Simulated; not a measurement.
# Pd, a composed functional: a self-consistent calculation at fixed positions

Program: an electronic-structure code (development build), plane waves with its own PAW datasets. The system is an isolated atom, molecule or cluster in a periodic box.

## Input

Lengths are in Å, energies in eV and positions fractional. Keys for the starting density, mixing and convergence are left out.

```yaml
crystal:
  lattice:
    - [10.944501, 0.0, 0.0]
    - [0.0, 10.944501, 0.0]
    - [0.0, 0.0, 10.944501]
  atoms:
    - { symbol: Pd, position: [0.5, 0.5, 0.5], spin: 2.0 }
kpoints:
  mp_grid: { grid: [1, 1, 1], shift: [0.0, 0.0, 0.0] }
magnetization:
  spin_polarized: true
scf:
  occupations: { method: fermi_dirac }
hamiltonian:
  pseudopotentials: { kind: paw }
  xc: { exchange: r2scan, correlation: pbesol }
basis:
  ecutwfc: 500
```

## Result

- Free energy: -6989.8466 eV per cell, -6989.8466 eV per atom (its zero depends on the PAW datasets)
- Energy extrapolated to zero smearing: -6989.8418 eV per cell
- Valence electrons: 18
- k-points at the start of the run: 1
- Spin: collinear, with every site's spin moment under 0.01 μB

Electrons near each atom are the smooth valence density's integral over a sphere (radii in Å: Pd 1.40). The spheres may overlap, only waves up to 11 Å⁻¹ are summed, and the values aren't ionic charges.

| Atom | Electrons |
|---|---|
| Pd 1 | 17.07 |

Long-wave Fourier components of the smooth valence density, as its integral over the cell times exp(-iG·r), in electrons:

| h k l | d, Å | Re | Im |
|---|---|---|---|
| 0 0 1 | 10.944 | -17.4 | 0.00 |
| 0 1 0 | 10.944 | -17.4 | 0.00 |
| 1 0 0 | 10.944 | -17.4 | 0.00 |
| 0 1 1 | 7.739 | 16.8 | 0.00 |
| 0 1 -1 | 7.739 | 16.8 | 0.00 |
| 1 0 1 | 7.739 | 16.8 | 0.00 |
| 1 0 -1 | 7.739 | 16.8 | 0.00 |
| 1 1 0 | 7.739 | 16.8 | 0.00 |
| 1 -1 0 | 7.739 | 16.8 | 0.00 |
| 1 1 1 | 6.319 | -16.3 | 0.00 |
| 1 1 -1 | 6.319 | -16.3 | 0.00 |
| 1 -1 1 | 6.319 | -16.3 | 0.00 |
| 1 -1 -1 | 6.319 | -16.3 | 0.00 |
| 0 0 2 | 5.472 | 15.7 | 0.00 |

This state isn't known to be the ground state.
